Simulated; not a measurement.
# HCl4N, a composed functional: a self-consistent calculation at fixed positions

Program: an electronic-structure code (development build), plane waves with its own PAW datasets. The cell is a known structure type with other elements put in, at an estimated volume, with no exact symmetry. It was generated, and needn't be a real material.

## Input

Lengths are in Å, energies in eV and positions fractional. Keys for the starting density, mixing and convergence are left out.

```yaml
crystal:
  lattice:
    - [8.059881, 0.0, 0.0]
    - [0.016883, 8.062782, 0.0]
    - [-0.011723, -0.006183, 3.950082]
  atoms:
    - { symbol: H, position: [0.0, 0.0, 0.0] }
    - { symbol: Cl, position: [0.075, 0.268, 0.07] }
    - { symbol: Cl, position: [0.741, 0.071, 0.062] }
    - { symbol: Cl, position: [0.266, 0.938, 0.061] }
    - { symbol: "N", position: [0.013, 0.003, 0.611] }
    - { symbol: Cl, position: [0.934, 0.74, 0.06] }
kpoints:
  mp_grid: { grid: [1, 1, 3], shift: [0, 0, 0] }
magnetization:
  spin_polarized: false
scf:
  occupations: { method: fermi_dirac }
hamiltonian:
  pseudopotentials: { kind: paw }
  xc:
    exchange: pbe
    correlation: pbe
    exx: { coeff: 0.196, omega: 0.323 }
basis:
  ecutwfc: 420
```

## Result

The hybrid ran on the mesh above. Its free energy and density were then corrected to a 3×3×5 mesh, by adding the change that a PBE run showed between the two meshes.

- Free energy: -4708.1466 eV per cell, -784.6911 eV per atom (its zero depends on the PAW datasets)
- Valence electrons: 34
- k-points at the start of the run: 2
- Spin: not polarised

Electrons near each atom are the smooth valence density's integral over a sphere (radii in Å: H 0.66, Cl 1.28, N 1.02). The spheres may overlap, only waves up to 11 Å⁻¹ are summed, and the values aren't ionic charges.

| Atom | Electrons |
|---|---|
| H 1 | 0.42 |
| Cl 2 | 5.88 |
| Cl 3 | 5.89 |
| Cl 4 | 5.88 |
| N 5 | 4.00 |
| Cl 6 | 5.89 |

Long-wave Fourier components of the smooth valence density, as its integral over the cell times exp(-iG·r), in electrons:

| h k l | d, Å | Re | Im |
|---|---|---|---|
| 0 1 0 | 8.063 | 15.9 | -0.39 |
| 1 0 0 | 8.060 | 15.9 | -0.67 |
| 1 1 0 | 5.706 | 3.07 | -0.29 |
| 1 -1 0 | 5.694 | 3.60 | -0.31 |
| 0 2 0 | 4.031 | 1.46 | -0.06 |
| 2 0 0 | 4.030 | 1.03 | -0.55 |
| 0 0 1 | 3.950 | 14.7 | -4.67 |
| 1 2 0 | 3.608 | 2.97 | -0.31 |
| 2 1 0 | 3.608 | -11.1 | 0.51 |
| 1 -2 0 | 3.603 | -10.8 | -0.56 |
| 2 -1 0 | 3.602 | 2.99 | -0.59 |
| 1 0 -1 | 3.551 | 4.23 | 0.62 |
| 0 1 -1 | 3.549 | 4.60 | 0.35 |
| 0 1 1 | 3.545 | 4.03 | -0.40 |

This state isn't known to be the ground state.
